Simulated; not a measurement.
# Cs4V8Hg2, r2SCAN: a self-consistent calculation at fixed positions

Program: an electronic-structure code (development build), plane waves with its own PAW datasets. The cell is a known structure type with other elements put in, then strained and with its atoms displaced. It was generated, and needn't be a real material.

## Input

Lengths are in Å, energies in eV and positions fractional. Keys for the starting density, mixing and convergence are left out.

```yaml
crystal:
  lattice:
    - [9.059492, 0.013687, 0.139236]
    - [-2.215102, 6.114767, 0.046262]
    - [0.104242, 0.091479, 6.792389]
  atoms:
    - { symbol: Cs, position: [0.534282, 0.352254, 0.767321] }
    - { symbol: Cs, position: [0.471628, 0.651037, 0.26188] }
    - { symbol: V, position: [0.220638, 0.27497, 0.509699] }
    - { symbol: V, position: [0.778321, 0.718249, 0.015193] }
    - { symbol: V, position: [0.216032, 0.258456, 0.991673] }
    - { symbol: V, position: [0.793704, 0.742499, 0.49936] }
    - { symbol: V, position: [0.865738, 0.282079, 0.743266] }
    - { symbol: V, position: [0.146997, 0.729082, 0.264032] }
    - { symbol: Cs, position: [0.898301, 0.219511, 0.262268] }
    - { symbol: Cs, position: [0.09862, 0.774786, 0.753682] }
    - { symbol: Hg, position: [0.274695, 0.08823, 0.279043] }
    - { symbol: Hg, position: [0.723816, 0.90865, 0.772028] }
    - { symbol: V, position: [0.552037, 0.192133, 0.249404] }
    - { symbol: V, position: [0.460686, 0.808409, 0.741025] }
kpoints:
  mp_grid: { grid: [2, 3, 3], shift: [0.0, 0.0, 0.5] }
magnetization:
  spin_polarized: false
scf:
  occupations: { method: fermi_dirac }
  lower_state_search: "off"
hamiltonian:
  pseudopotentials: { kind: paw }
  xc: r2scan
basis:
  ecutwfc: 500
```

## Result

- Free energy: -73697.6862 eV per cell, -5264.1204 eV per atom (its zero depends on the PAW datasets)
- Energy extrapolated to zero smearing: -73697.1853 eV per cell
- Valence electrons: 180
- k-points at the start of the run: 10
- Spin: not polarised

Electrons near each atom are the smooth valence density's integral over a sphere (radii in Å: Cs 1.40, V 1.40, Hg 1.40). The spheres may overlap, only waves up to 11 Å⁻¹ are summed, and the values aren't ionic charges.

| Atom | Electrons |
|---|---|
| Cs 1 | 6.77 |
| Cs 2 | 6.77 |
| V 3 | 12.22 |
| V 4 | 12.07 |
| V 5 | 11.83 |
| V 6 | 11.89 |
| V 7 | 11.87 |
| V 8 | 12.00 |
| Cs 9 | 6.74 |
| Cs 10 | 6.74 |
| Hg 11 | 19.47 |
| Hg 12 | 19.43 |
| V 13 | 11.85 |
| V 14 | 11.97 |

Long-wave Fourier components of the smooth valence density, as its integral over the cell times exp(-iG·r), in electrons:

| h k l | d, Å | Re | Im |
|---|---|---|---|
| 1 0 0 | 8.518 | -6.21 | 0.52 |
| 0 0 1 | 6.788 | -3.13 | 0.31 |
| 0 1 0 | 6.117 | 23.3 | 0.45 |
| 1 -1 0 | 6.033 | 23.3 | -0.44 |
| 1 0 1 | 5.410 | -38.5 | 6.60 |
| 1 0 -1 | 5.213 | 35.2 | 5.55 |
| 0 1 1 | 4.605 | -16.9 | 0.11 |
| 1 -1 1 | 4.511 | -36.4 | 2.69 |
| 1 -1 -1 | 4.508 | 39.2 | 0.98 |
| 0 1 -1 | 4.485 | 14.1 | 2.02 |
| 1 1 0 | 4.321 | -34.8 | -1.10 |
| 2 0 0 | 4.259 | -41.2 | -0.66 |
| 2 -1 0 | 4.234 | -22.9 | -1.13 |
| 1 1 1 | 3.710 | -0.34 | -1.39 |

This state isn't known to be the ground state.
